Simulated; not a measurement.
# CsI3Ge, a composed functional: a self-consistent calculation at fixed positions

Program: an electronic-structure code (development build), plane waves with its own PAW datasets. The cell is a known structure type with other elements put in, then strained and with its atoms displaced. It was generated, and needn't be a real material.

## Input

Lengths are in Å, energies in eV and positions fractional. Keys for the starting density, mixing and convergence are left out.

```yaml
crystal:
  lattice:
    - [6.171279, -0.04637, -0.147261]
    - [-0.04637, 6.073616, -0.0847]
    - [-0.147261, -0.0847, 6.08775]
  atoms:
    - { symbol: Cs, position: [0.017641, 0.988493, 0.037548] }
    - { symbol: I, position: [0.973529, 0.498303, 0.486962] }
    - { symbol: I, position: [0.508719, 0.952411, 0.511923] }
    - { symbol: I, position: [0.526011, 0.518377, 0.007487] }
    - { symbol: Ge, position: [0.512008, 0.549015, 0.473966] }
kpoints:
  mp_grid: { grid: [3, 3, 3], shift: [0.5, 0.5, 0.0] }
magnetization:
  spin_polarized: false
scf:
  occupations: { method: methfessel_paxton, width: 0.2792 }
  lower_state_search: "off"
hamiltonian:
  pseudopotentials: { kind: paw }
  xc:
    exchange: { pbe: { weight: 1.0, kappa: 1.036, mu: 0.2597 } }
    correlation: pbe
basis:
  ecutwfc: 420
```

## Result

- Free energy: -32699.2683 eV per cell, -6539.8537 eV per atom (its zero depends on the PAW datasets)
- Energy extrapolated to zero smearing: -32699.2683 eV per cell
- Valence electrons: 74
- k-points at the start of the run: 14
- Spin: not polarised

Electrons near each atom are the smooth valence density's integral over a sphere (radii in Å: Cs 1.40, I 1.40, Ge 1.40). The spheres may overlap, only waves up to 11 Å⁻¹ are summed, and the values aren't ionic charges.

| Atom | Electrons |
|---|---|
| Cs 1 | 6.67 |
| I 2 | 15.10 |
| I 3 | 15.20 |
| I 4 | 15.10 |
| Ge 5 | 12.68 |

Long-wave Fourier components of the smooth valence density, as its integral over the cell times exp(-iG·r), in electrons:

| h k l | d, Å | Re | Im |
|---|---|---|---|
| 1 0 0 | 6.165 | -20.6 | 5.89 |
| 0 0 1 | 6.081 | -20.6 | -4.35 |
| 0 1 0 | 6.071 | -20.7 | 10.1 |
| 1 0 -1 | 4.438 | 3.07 | -1.36 |
| 1 -1 0 | 4.361 | 3.88 | 3.54 |
| 0 1 -1 | 4.359 | 2.79 | -8.35 |
| 1 1 0 | 4.291 | 2.56 | -13.3 |
| 0 1 1 | 4.237 | 3.52 | -1.99 |
| 1 0 1 | 4.228 | 3.45 | -2.82 |
| 1 1 -1 | 3.598 | 29.0 | 8.33 |
| 1 -1 -1 | 3.567 | 27.9 | -2.84 |
| 1 -1 1 | 3.521 | 27.0 | -8.75 |
| 1 1 1 | 3.421 | 26.2 | 2.38 |
| 2 0 0 | 3.083 | 42.6 | -3.15 |

This state isn't known to be the ground state.
